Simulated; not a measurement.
# Hg2Sc2Cs2Se6, PBEsol: a self-consistent calculation at fixed positions

Program: an electronic-structure code (development build), plane waves with its own PAW datasets. The cell is a known structure type with other elements put in, then strained and with its atoms displaced. It was generated, and needn't be a real material.

## Input

Lengths are in Å, energies in eV and positions fractional. Keys for the starting density, mixing and convergence are left out.

```yaml
crystal:
  lattice:
    - [4.352428, 0.014418, 0.002617]
    - [2.150061, -7.813543, -0.024512]
    - [-0.006784, -0.03689, -11.246579]
  atoms:
    - { symbol: Hg, position: [0.444902, 0.083639, 0.750679] }
    - { symbol: Hg, position: [0.539162, 0.907701, 0.248655] }
    - { symbol: Sc, position: [0.990051, 0.002882, 0.996482] }
    - { symbol: Sc, position: [0.008489, 0.999085, 0.493531] }
    - { symbol: Cs, position: [0.729303, 0.509402, 0.751076] }
    - { symbol: Cs, position: [0.26661, 0.488555, 0.248168] }
    - { symbol: Se, position: [0.35514, 0.247891, 0.956656] }
    - { symbol: Se, position: [0.636103, 0.749966, 0.452464] }
    - { symbol: Se, position: [0.628699, 0.753883, 0.054406] }
    - { symbol: Se, position: [0.380405, 0.24794, 0.551453] }
    - { symbol: Se, position: [0.041435, 0.880187, 0.752354] }
    - { symbol: Se, position: [0.939948, 0.129189, 0.248645] }
kpoints:
  mp_grid: { grid: [4, 3, 2], shift: [0.0, 0.0, 0.0] }
magnetization:
  spin_polarized: false
scf:
  occupations: { method: fermi_dirac }
  lower_state_search: "off"
hamiltonian:
  pseudopotentials: { kind: paw }
  xc: pbesol
basis:
  ecutwfc: 420
```

## Result

- Free energy: -75288.0108 eV per cell, -6274.0009 eV per atom (its zero depends on the PAW datasets)
- Energy extrapolated to zero smearing: -75288.0103 eV per cell
- Valence electrons: 176
- k-points at the start of the run: 14
- Spin: not polarised

Electrons near each atom are the smooth valence density's integral over a sphere (radii in Å: Hg 1.40, Sc 1.40, Cs 1.40, Se 1.40). The spheres may overlap, only waves up to 11 Å⁻¹ are summed, and the values aren't ionic charges.

| Atom | Electrons |
|---|---|
| Hg 1 | 18.65 |
| Hg 2 | 18.66 |
| Sc 3 | 9.18 |
| Sc 4 | 9.16 |
| Cs 5 | 6.70 |
| Cs 6 | 6.70 |
| Se 7 | 14.95 |
| Se 8 | 14.96 |
| Se 9 | 15.00 |
| Se 10 | 14.96 |
| Se 11 | 15.00 |
| Se 12 | 14.96 |

Long-wave Fourier components of the smooth valence density, as its integral over the cell times exp(-iG·r), in electrons:

| h k l | d, Å | Re | Im |
|---|---|---|---|
| 0 0 1 | 11.246 | 0.78 | -0.87 |
| 0 1 0 | 7.821 | 58.3 | -0.02 |
| 0 1 1 | 6.441 | 15.7 | 0.40 |
| 0 1 -1 | 6.401 | -14.3 | -1.46 |
| 0 0 2 | 5.623 | -11.2 | -1.09 |
| 0 1 2 | 4.580 | -19.2 | -0.01 |
| 0 1 -2 | 4.551 | -18.3 | -1.79 |
| 1 0 0 | 4.200 | -25.5 | 0.08 |
| 1 1 0 | 4.186 | -29.3 | -1.69 |
| 1 0 -1 | 3.938 | -17.7 | -2.08 |
| 1 0 1 | 3.931 | 19.9 | -0.12 |
| 1 1 1 | 3.924 | -21.0 | -1.09 |
| 1 1 -1 | 3.922 | 19.0 | -0.23 |
| 0 2 0 | 3.910 | -13.0 | 0.58 |

This state isn't known to be the ground state.
